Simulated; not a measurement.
# Ca4H4I4, r2SCAN: a self-consistent calculation at fixed positions

Program: an electronic-structure code (development build), plane waves with its own PAW datasets. The cell is a crystal's, with a point defect. It was generated, and needn't be a real material.

## Input

Lengths are in Å, energies in eV and positions fractional. Keys for the starting density, mixing and convergence are left out.

```yaml
crystal:
  lattice:
    - [8.45473, 0.18523, -0.134217]
    - [0.092615, 4.070068, 0.044958]
    - [4.079977, 0.191355, 9.100095]
  atoms:
    - { symbol: Ca, position: [0.419746, 0.504222, 0.161123] }
    - { symbol: H, position: [0.921993, 0.498419, 0.163597] }
    - { symbol: Ca, position: [0.331603, 0.005202, 0.83792] }
    - { symbol: Ca, position: [0.829469, 0.996172, 0.836258] }
    - { symbol: H, position: [0.998594, 0.004366, 0.999093] }
    - { symbol: H, position: [0.49181, 0.003748, 0.005579] }
    - { symbol: H, position: [0.240822, 0.49294, 0.006514] }
    - { symbol: Ca, position: [0.755245, 0.499053, 0.993315] }
    - { symbol: I, position: [0.171736, 0.51926, 0.675463] }
    - { symbol: I, position: [0.661348, 0.507014, 0.68117] }
    - { symbol: I, position: [0.084877, 0.001472, 0.329681] }
    - { symbol: I, position: [0.576067, 0.99957, 0.324974] }
kpoints:
  mp_grid: { grid: [3, 5, 2], shift: [0.0, 0.0, 0.0] }
magnetization:
  spin_polarized: false
scf:
  occupations: { method: fermi_dirac }
  lower_state_search: "off"
hamiltonian:
  pseudopotentials: { kind: paw }
  xc: r2scan
basis:
  ecutwfc: 500
```

## Result

- Free energy: -37465.8648 eV per cell, -3122.1554 eV per atom (its zero depends on the PAW datasets)
- Energy extrapolated to zero smearing: -37465.8064 eV per cell
- Valence electrons: 112
- k-points at the start of the run: 16
- Spin: not polarised

Electrons near each atom are the smooth valence density's integral over a sphere (radii in Å: Ca 1.40, H 0.66, I 1.40). The spheres may overlap, only waves up to 11 Å⁻¹ are summed, and the values aren't ionic charges.

| Atom | Electrons |
|---|---|
| Ca 1 | 8.37 |
| H 2 | 0.48 |
| Ca 3 | 8.29 |
| Ca 4 | 8.62 |
| H 5 | 0.54 |
| H 6 | 0.61 |
| H 7 | 0.59 |
| Ca 8 | 8.64 |
| I 9 | 15.11 |
| I 10 | 15.12 |
| I 11 | 15.07 |
| I 12 | 15.08 |

Long-wave Fourier components of the smooth valence density, as the integral over the cell of the density times exp(-iG·r), in electrons:

| h k l | d, Å | Re | Im |
|---|---|---|---|
| 0 0 1 | 9.162 | -1.89 | 7.50 |
| 1 0 0 | 7.767 | -7.60 | 2.67 |
| 1 0 1 | 7.576 | -7.37 | 12.2 |
| 1 0 -1 | 5.028 | 0.57 | 1.42 |
| 1 0 2 | 4.874 | 0.85 | 12.9 |
| 0 0 2 | 4.581 | -31.8 | 7.57 |
| 2 0 1 | 4.223 | -12.3 | -3.67 |
| 0 1 0 | 4.066 | 0.13 | 1.97 |
| 2 0 0 | 3.883 | -8.22 | -23.7 |
| 2 0 2 | 3.788 | -7.90 | 26.8 |
| 0 1 1 | 3.749 | -5.30 | -26.5 |
| 0 1 -1 | 3.686 | -1.96 | 24.5 |
| 1 1 1 | 3.660 | 2.74 | -6.73 |
| 1 1 0 | 3.651 | 5.46 | -2.68 |

This state isn't known to be the ground state.
